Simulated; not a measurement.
# PdRb2Cl6, PBE +U: a self-consistent calculation at fixed positions

Program: an electronic-structure code (development build), plane waves with its own PAW datasets. The cell is strained, with displaced atoms. It was generated, and needn't be a real material.

## Input

Lengths are in Å, energies in eV and positions fractional. Keys for the starting density, mixing and convergence are left out.

```yaml
crystal:
  lattice:
    - [-0.065113, 5.124226, 5.051455]
    - [5.067094, -0.084715, 5.071057]
    - [5.015802, 5.092536, -0.033424]
  atoms:
    - { symbol: Pd, position: [0.998924, 0.008403, 0.990693], spin: 1.0 }
    - { symbol: Rb, position: [0.251651, 0.254972, 0.239846] }
    - { symbol: Rb, position: [0.750328, 0.756145, 0.756308] }
    - { symbol: Cl, position: [0.754406, 0.239063, 0.2424] }
    - { symbol: Cl, position: [0.238471, 0.75598, 0.237416] }
    - { symbol: Cl, position: [0.234304, 0.758949, 0.770791] }
    - { symbol: Cl, position: [0.752658, 0.254802, 0.745786] }
    - { symbol: Cl, position: [0.246916, 0.24229, 0.758855] }
    - { symbol: Cl, position: [0.754488, 0.757185, 0.240192] }
kpoints:
  mp_grid: { grid: [3, 3, 3], shift: [0.5, 0.0, 0.0] }
magnetization:
  spin_polarized: true
scf:
  occupations: { method: fermi_dirac }
hamiltonian:
  pseudopotentials: { kind: paw }
  xc: pbe
  hubbard:
    sites: [{ species: Pd, l: d, u_eff: 0.77 }]
    projectors: all-electron-ortho-atomic
basis:
  ecutwfc: 420
```

## Result

- Free energy: -19994.3780 eV per cell, -2221.5976 eV per atom (its zero depends on the PAW datasets)
- Energy extrapolated to zero smearing: -19994.3695 eV per cell
- Valence electrons: 78
- k-points at the start of the run: 14
- Spin: collinear, with every site's spin moment under 0.01 μB

Electrons near each atom are the smooth valence density's integral over a sphere (radii in Å: Pd 1.40, Rb 1.40, Cl 1.28). The spheres may overlap, only waves up to 11 Å⁻¹ are summed, and the values aren't ionic charges.

| Atom | Electrons |
|---|---|
| Pd 1 | 17.06 |
| Rb 2 | 7.43 |
| Rb 3 | 7.43 |
| Cl 4 | 6.13 |
| Cl 5 | 6.10 |
| Cl 6 | 6.15 |
| Cl 7 | 6.10 |
| Cl 8 | 6.12 |
| Cl 9 | 6.10 |

Eigenvalues of the Hubbard occupation matrices (spin up; spin down):

- Pd 1 4d: 0.66 0.67 0.99 0.99 0.99; 0.66 0.67 0.99 0.99 0.99

Long-wave Fourier components of the smooth valence density, as the integral over the cell of the density times exp(-iG·r), in electrons:

| h k l | d, Å | Re | Im |
|---|---|---|---|
| 0 1 0 | 5.949 | 17.1 | -0.82 |
| 1 0 0 | 5.919 | 17.2 | 0.17 |
| 0 0 1 | 5.870 | 18.5 | 0.88 |
| 1 1 1 | 5.819 | 16.9 | 0.26 |
| 1 0 1 | 5.149 | 13.1 | -0.07 |
| 1 1 0 | 5.078 | 13.0 | 0.27 |
| 0 1 1 | 5.073 | 13.1 | 1.03 |
| 1 -1 0 | 3.656 | 14.5 | 0.22 |
| 0 1 -1 | 3.635 | 14.3 | -0.75 |
| 2 1 1 | 3.597 | 14.3 | -0.41 |
| 1 0 -1 | 3.594 | 14.4 | -1.67 |
| 1 2 1 | 3.584 | 14.3 | -1.14 |
| 1 1 2 | 3.573 | 14.3 | 0.27 |
| 1 -1 1 | 3.125 | 12.5 | 1.33 |

This state isn't known to be the ground state.
